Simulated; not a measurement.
# La2MgH6, r2SCAN: a self-consistent calculation at fixed positions

Program: an electronic-structure code (development build), plane waves with its own PAW datasets. The cell is a known structure type with other elements put in, then strained and with its atoms displaced. It was generated, and needn't be a real material.

## Input

Lengths are in Å, energies in eV and positions fractional. Keys for the starting density, mixing and convergence are left out.

```yaml
crystal:
  lattice:
    - [5.779063, -0.08354, 0.059889]
    - [-2.961879, 4.727346, 0.039979]
    - [0.044598, 0.060126, 4.240387]
  atoms:
    - { symbol: La, position: [0.356427, 0.653116, 0.30927] }
    - { symbol: La, position: [0.694923, 0.334645, 0.723398] }
    - { symbol: Mg, position: [0.005679, 0.007756, 0.93036] }
    - { symbol: H, position: [0.802733, 0.174825, 0.155598] }
    - { symbol: H, position: [0.854752, 0.646933, 0.298528] }
    - { symbol: H, position: [0.339166, 0.159369, 0.243107] }
    - { symbol: H, position: [0.189205, 0.837477, 0.739885] }
    - { symbol: H, position: [0.62627, 0.803979, 0.723977] }
    - { symbol: H, position: [0.175596, 0.366136, 0.751175] }
kpoints:
  mp_grid: { grid: [4, 4, 4], shift: [0.5, 0.0, 0.0] }
magnetization:
  spin_polarized: false
scf:
  occupations: { method: fermi_dirac }
  lower_state_search: "off"
hamiltonian:
  pseudopotentials: { kind: paw }
  xc: r2scan
basis:
  ecutwfc: 500
```

## Result

- Free energy: -14554.4845 eV per cell, -1617.1649 eV per atom (its zero depends on the PAW datasets)
- Energy extrapolated to zero smearing: -14554.4065 eV per cell
- Valence electrons: 38
- k-points at the start of the run: 32
- Spin: not polarised

Electrons near each atom are the smooth valence density's integral over a sphere (radii in Å: La 1.40, Mg 1.40, H 0.66). The spheres may overlap, only waves up to 11 Å⁻¹ are summed, and the values aren't ionic charges.

| Atom | Electrons |
|---|---|
| La 1 | 8.20 |
| La 2 | 8.23 |
| Mg 3 | 9.03 |
| H 4 | 0.66 |
| H 5 | 0.63 |
| H 6 | 0.62 |
| H 7 | 0.65 |
| H 8 | 0.66 |
| H 9 | 0.69 |

Long-wave Fourier components of the smooth valence density, as its integral over the cell times exp(-iG·r), in electrons:

| h k l | d, Å | Re | Im |
|---|---|---|---|
| 1 -1 0 | 4.984 | 1.94 | 1.35 |
| 1 0 0 | 4.851 | 2.09 | 0.63 |
| 0 1 0 | 4.683 | 1.39 | -0.61 |
| 0 0 1 | 4.238 | 3.99 | 3.99 |
| 1 0 1 | 3.246 | 2.04 | 4.54 |
| 1 -1 1 | 3.233 | 12.7 | 1.09 |
| 1 -1 -1 | 3.224 | 1.67 | -2.02 |
| 0 1 1 | 3.189 | 14.0 | 1.26 |
| 1 0 -1 | 3.140 | 13.3 | -3.48 |
| 0 1 -1 | 3.097 | 2.51 | -4.81 |
| 2 -1 0 | 2.888 | 12.5 | -3.32 |
| 1 -2 0 | 2.782 | 12.2 | -1.50 |
| 1 1 0 | 2.712 | 11.9 | -1.50 |
| 2 -2 0 | 2.492 | 1.62 | 1.42 |

This state isn't known to be the ground state.
